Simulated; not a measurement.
# S4Te8Sr2, a composed functional: a self-consistent calculation at fixed positions

Program: an electronic-structure code (development build), plane waves with its own PAW datasets. The cell is a slab in vacuum. It was generated, and needn't be a real material.

## Input

Lengths are in Å, energies in eV and positions fractional. Keys for the starting density, mixing and convergence are left out.

```yaml
crystal:
  lattice:
    - [7.003089, 0.0, 0.0]
    - [-3.423954, 12.859867, 0.0]
    - [0.0, 0.0, 20.33947255]
  atoms:
    - { symbol: S, position: [0.53219, 0.847606, 0.56199311] }
    - { symbol: S, position: [0.869345, 0.947463, 0.44054634] }
    - { symbol: S, position: [0.060128, 0.347034, 0.57103071] }
    - { symbol: S, position: [0.338405, 0.44891, 0.43593255] }
    - { symbol: Te, position: [0.578474, 0.650397, 0.41790661] }
    - { symbol: Te, position: [0.343227, 0.665964, 0.58209339] }
    - { symbol: Te, position: [0.826082, 0.172111, 0.57617716] }
    - { symbol: Te, position: [0.099561, 0.154551, 0.42539478] }
    - { symbol: Te, position: [0.942499, 0.869297, 0.54802367] }
    - { symbol: Te, position: [0.44856, 0.939191, 0.45476698] }
    - { symbol: Te, position: [0.941759, 0.42876, 0.46019066] }
    - { symbol: Te, position: [0.462619, 0.372373, 0.54310943] }
    - { symbol: Sr, position: [0.791607, 0.608846, 0.56603202] }
    - { symbol: Sr, position: [0.605292, 0.194918, 0.4405956] }
kpoints:
  mp_grid: { grid: [3, 2, 1], shift: [0.5, 0.5, 0.0] }
magnetization:
  spin_polarized: false
scf:
  occupations: { method: gaussian, width: 0.1512 }
  lower_state_search: "off"
hamiltonian:
  pseudopotentials: { kind: paw }
  xc: { exchange: r2scan, correlation: pbe }
efield:
  axis: 3
  dipole_correction: true
  amplitude: -0.298
basis:
  ecutwfc: 500
```

## Result

- Free energy: -66687.9824 eV per cell, -4763.4273 eV per atom (its zero depends on the PAW datasets)
- Energy extrapolated to zero smearing: -66687.9566 eV per cell
- Valence electrons: 172
- k-points at the start of the run: 3
- Spin: not polarised

Electrons near each atom are the smooth valence density's integral over a sphere (radii in Å: S 1.32, Te 1.40, Sr 1.40). The spheres may overlap, only waves up to 11 Å⁻¹ are summed, and the values aren't ionic charges.

| Atom | Electrons |
|---|---|
| S 1 | 5.16 |
| S 2 | 5.06 |
| S 3 | 5.15 |
| S 4 | 5.06 |
| Te 5 | 13.89 |
| Te 6 | 14.04 |
| Te 7 | 14.02 |
| Te 8 | 13.94 |
| Te 9 | 13.96 |
| Te 10 | 13.92 |
| Te 11 | 13.92 |
| Te 12 | 13.95 |
| Sr 13 | 7.93 |
| Sr 14 | 7.96 |

Long-wave Fourier components of the smooth valence density, as its integral over the cell times exp(-iG·r), in electrons:

| h k l | d, Å | Re | Im |
|---|---|---|---|
| 0 0 1 | 20.340 | -156 | 1.57 |
| 0 1 0 | 12.860 | -4.60 | -4.00 |
| 0 1 1 | 10.870 | -1.48 | 0.22 |
| 0 1 -1 | 10.870 | 9.15 | 8.43 |
| 0 0 2 | 10.170 | 113 | -2.33 |
| 0 1 2 | 7.977 | 7.56 | 2.24 |
| 0 1 -2 | 7.977 | -11.4 | -12.3 |
| 0 0 3 | 6.780 | -56.5 | 1.94 |
| 1 0 0 | 6.767 | -6.77 | 12.5 |
| 1 -1 0 | 6.747 | 9.93 | 27.3 |
| 0 2 0 | 6.430 | -6.92 | 0.63 |
| 1 0 1 | 6.421 | 3.64 | -7.97 |
| 1 0 -1 | 6.421 | 8.05 | -15.3 |
| 1 -1 1 | 6.404 | -10.7 | -28.2 |

This state isn't known to be the ground state.
